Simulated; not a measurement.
# Ho4Ge8Ir4, PBE: a self-consistent calculation at fixed positions

Program: an electronic-structure code (development build), plane waves with its own PAW datasets. The cell is strained, with displaced atoms. It was generated, and needn't be a real material.

## Input

Lengths are in Å, energies in eV and positions fractional. Keys for the starting density, mixing and convergence are left out.

```yaml
crystal:
  lattice:
    - [0.077947, 0.037147, 8.963805]
    - [4.200005, 0.099093, 0.037505]
    - [2.247636, 8.293172, -4.429492]
  atoms:
    - { symbol: Ho, position: [0.238754, 0.974849, 0.98061] }
    - { symbol: Ho, position: [0.735885, 0.963412, 0.011142] }
    - { symbol: Ge, position: [0.086603, 0.420908, 0.186948] }
    - { symbol: Ge, position: [0.907497, 0.590812, 0.840239] }
    - { symbol: Ge, position: [0.582546, 0.419961, 0.166795] }
    - { symbol: Ge, position: [0.403977, 0.536119, 0.854552] }
    - { symbol: Ho, position: [0.745474, 0.718803, 0.458997] }
    - { symbol: Ho, position: [0.285977, 0.232576, 0.577569] }
    - { symbol: Ge, position: [0.633089, 0.192176, 0.565981] }
    - { symbol: Ge, position: [0.038146, 0.825059, 0.38705] }
    - { symbol: Ge, position: [0.353222, 0.782184, 0.413023] }
    - { symbol: Ge, position: [0.949533, 0.192432, 0.581821] }
    - { symbol: Ir, position: [0.388904, 0.358606, 0.304142] }
    - { symbol: Ir, position: [0.068525, 0.623216, 0.71053] }
    - { symbol: Ir, position: [0.625691, 0.603623, 0.731045] }
    - { symbol: Ir, position: [0.897164, 0.338016, 0.277921] }
kpoints:
  mp_grid: { grid: [3, 5, 2], shift: [0.5, 0.5, 0.5] }
magnetization:
  spin_polarized: false
scf:
  occupations: { method: fermi_dirac }
  lower_state_search: "off"
hamiltonian:
  pseudopotentials: { kind: paw }
  xc: pbe
basis:
  ecutwfc: 420
```

## Result

- Free energy: -127377.0524 eV per cell, -7961.0658 eV per atom (its zero depends on the PAW datasets)
- Energy extrapolated to zero smearing: -127375.6728 eV per cell
- Valence electrons: 264
- k-points at the start of the run: 15
- Spin: not polarised

Electrons near each atom are the smooth valence density's integral over a sphere (radii in Å: Ho 1.40, Ge 1.40, Ir 1.40). The spheres may overlap, only waves up to 11 Å⁻¹ are summed, and the values aren't ionic charges.

| Atom | Electrons |
|---|---|
| Ho 1 | 18.89 |
| Ho 2 | 18.90 |
| Ge 3 | 13.33 |
| Ge 4 | 13.39 |
| Ge 5 | 13.04 |
| Ge 6 | 12.98 |
| Ho 7 | 19.31 |
| Ho 8 | 19.07 |
| Ge 9 | 13.28 |
| Ge 10 | 13.38 |
| Ge 11 | 13.30 |
| Ge 12 | 13.48 |
| Ir 13 | 16.28 |
| Ir 14 | 16.28 |
| Ir 15 | 16.09 |
| Ir 16 | 16.46 |

Long-wave Fourier components of the smooth valence density, as its integral over the cell times exp(-iG·r), in electrons:

| h k l | d, Å | Re | Im |
|---|---|---|---|
| 0 0 1 | 8.255 | -29.1 | 0.10 |
| 1 0 0 | 7.902 | 6.87 | 4.19 |
| 1 0 -1 | 7.852 | -2.55 | -0.09 |
| 1 0 1 | 4.706 | -5.38 | -2.19 |
| 1 0 -2 | 4.674 | -19.8 | 4.55 |
| 2 0 -1 | 4.481 | -21.1 | -5.91 |
| 0 0 2 | 4.128 | 8.79 | 6.05 |
| 0 1 1 | 4.112 | -12.8 | 6.75 |
| 0 1 0 | 4.023 | -28.2 | -0.22 |
| 2 0 0 | 3.951 | -14.5 | 5.71 |
| 2 0 -2 | 3.926 | -15.8 | 2.00 |
| 1 1 0 | 3.826 | -8.65 | 2.80 |
| 1 -1 -1 | 3.775 | -16.5 | -0.29 |
| 1 1 1 | 3.533 | 7.23 | -9.40 |

This state isn't known to be the ground state.
